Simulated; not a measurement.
# F4Bi4, PBE0: a self-consistent calculation at fixed positions

Program: an electronic-structure code (development build), plane waves with its own PAW datasets. The cell is a known structure type with other elements put in, then strained and with its atoms displaced. It was generated, and needn't be a real material.

## Input

Lengths are in Å, energies in eV and positions fractional. Keys for the starting density, mixing and convergence are left out.

```yaml
crystal:
  lattice:
    - [0.036773, 3.63831, -0.007095]
    - [5.947563, -1.759446, 0.029981]
    - [2.633886, 0.042723, -8.250039]
  atoms:
    - { symbol: F, position: [0.842921, 0.728102, 0.603898] }
    - { symbol: F, position: [0.101296, 0.292339, 0.372394] }
    - { symbol: Bi, position: [0.202133, 0.392662, 0.715677] }
    - { symbol: Bi, position: [0.829252, 0.612403, 0.276023] }
    - { symbol: Bi, position: [0.833654, 0.64927, 0.978433] }
    - { symbol: Bi, position: [0.206531, 0.336447, 0.023631] }
    - { symbol: F, position: [0.542125, 0.093387, 0.780809] }
    - { symbol: F, position: [0.466654, 0.928757, 0.236437] }
kpoints:
  mp_grid: { grid: [3, 2, 1], shift: [0, 0, 0] }
magnetization:
  spin_polarized: false
scf:
  occupations: { method: fermi_dirac }
hamiltonian:
  pseudopotentials: { kind: paw }
  xc: pbe0
basis:
  ecutwfc: 420
```

## Result

The hybrid ran on the mesh above. Its free energy and density were then corrected to a 5×3×2 mesh, by adding the change that a PBE run showed between the two meshes.

- Free energy: -52815.0162 eV per cell, -6601.8770 eV per atom (its zero depends on the PAW datasets)
- Valence electrons: 88
- k-points at the start of the run: 4
- Spin: not polarised

Electrons near each atom are the smooth valence density's integral over a sphere (radii in Å: F 0.96, Bi 1.40). The spheres may overlap, only waves up to 11 Å⁻¹ are summed, and the values aren't ionic charges.

| Atom | Electrons |
|---|---|
| F 1 | 6.63 |
| F 2 | 6.65 |
| Bi 3 | 12.62 |
| Bi 4 | 12.67 |
| Bi 5 | 13.38 |
| Bi 6 | 13.31 |
| F 7 | 6.66 |
| F 8 | 6.64 |

Long-wave Fourier components of the smooth valence density, as its integral over the cell times exp(-iG·r), in electrons:

| h k l | d, Å | Re | Im |
|---|---|---|---|
| 0 0 1 | 8.262 | 13.3 | -1.18 |
| 0 1 0 | 5.691 | -23.0 | -0.89 |
| 0 1 1 | 5.524 | 3.34 | -1.53 |
| 0 1 -1 | 4.142 | -13.5 | -1.36 |
| 0 0 2 | 4.131 | -9.18 | 0.29 |
| 0 1 2 | 3.954 | -2.73 | 2.37 |
| 1 0 0 | 3.483 | 10.6 | 0.19 |
| 1 -1 0 | 3.447 | 10.2 | -0.99 |
| 1 0 1 | 3.325 | 3.40 | -4.14 |
| 1 -1 -1 | 3.284 | 6.69 | -5.19 |
| 1 0 -1 | 3.105 | -6.65 | 0.93 |
| 1 -1 1 | 3.087 | -2.57 | -0.63 |
| 0 2 1 | 2.979 | 0.72 | -2.77 |
| 0 1 -2 | 2.949 | -11.4 | 0.63 |

This state isn't known to be the ground state.
